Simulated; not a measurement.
# NaCl, PBE: a self-consistent calculation at fixed positions

Program: an electronic-structure code (development build), plane waves with its own PAW datasets. The cell matches entry 4320809 of the Crystallography Open Database, at 1.049 times its volume per atom.

## Input

Lengths are in Å, energies in eV and positions fractional. Keys for the starting density, mixing and convergence are left out.

```yaml
crystal:
  lattice:
    - [0.0, 2.8774442, 2.8774442]
    - [2.8774442, 0.0, 2.8774442]
    - [2.8774442, 2.8774442, 0.0]
  atoms:
    - { symbol: Na, position: [0.0, 0.0, 0.0] }
    - { symbol: Cl, position: [0.5, 0.5, 0.5] }
kpoints:
  mp_grid: { grid: [5, 5, 5], shift: [0.0, 0.0, 0.0] }
magnetization:
  spin_polarized: false
scf:
  occupations: { method: fermi_dirac }
hamiltonian:
  pseudopotentials: { kind: paw }
  xc: pbe
basis:
  ecutwfc: 420
```

## Result

- Free energy: -2569.5517 eV per cell, -1284.7759 eV per atom (its zero depends on the PAW datasets)
- Energy extrapolated to zero smearing: -2569.5517 eV per cell
- Valence electrons: 16
- k-points at the start of the run: 10
- Spin: not polarised

Electrons near each atom are the smooth valence density's integral over a sphere (radii in Å: Na 1.40, Cl 1.28). The spheres may overlap, only waves up to 11 Å⁻¹ are summed, and the values aren't ionic charges.

| Atom | Electrons |
|---|---|
| Na 1 | 8.21 |
| Cl 2 | 6.23 |

Long-wave Fourier components of the smooth valence density, as its integral over the cell times exp(-iG·r), in electrons:

| h k l | d, Å | Re | Im |
|---|---|---|---|
| 0 0 1 | 3.323 | 2.84 | 0.00 |
| 0 1 0 | 3.323 | 2.84 | 0.00 |
| 1 0 0 | 3.323 | 2.84 | 0.00 |
| 1 1 1 | 3.323 | 2.84 | 0.00 |
| 0 1 1 | 2.877 | 9.87 | 0.00 |
| 1 0 1 | 2.877 | 9.87 | 0.00 |
| 1 1 0 | 2.877 | 9.87 | 0.00 |
| 0 1 -1 | 2.035 | 6.85 | 0.00 |
| 1 0 -1 | 2.035 | 6.85 | 0.00 |
| 1 1 2 | 2.035 | 6.85 | 0.00 |
| 1 2 1 | 2.035 | 6.85 | 0.00 |
| 1 -1 0 | 2.035 | 6.85 | 0.00 |
| 2 1 1 | 2.035 | 6.85 | 0.00 |
| 0 1 2 | 1.735 | 4.01 | 0.00 |

This state isn't known to be the ground state.
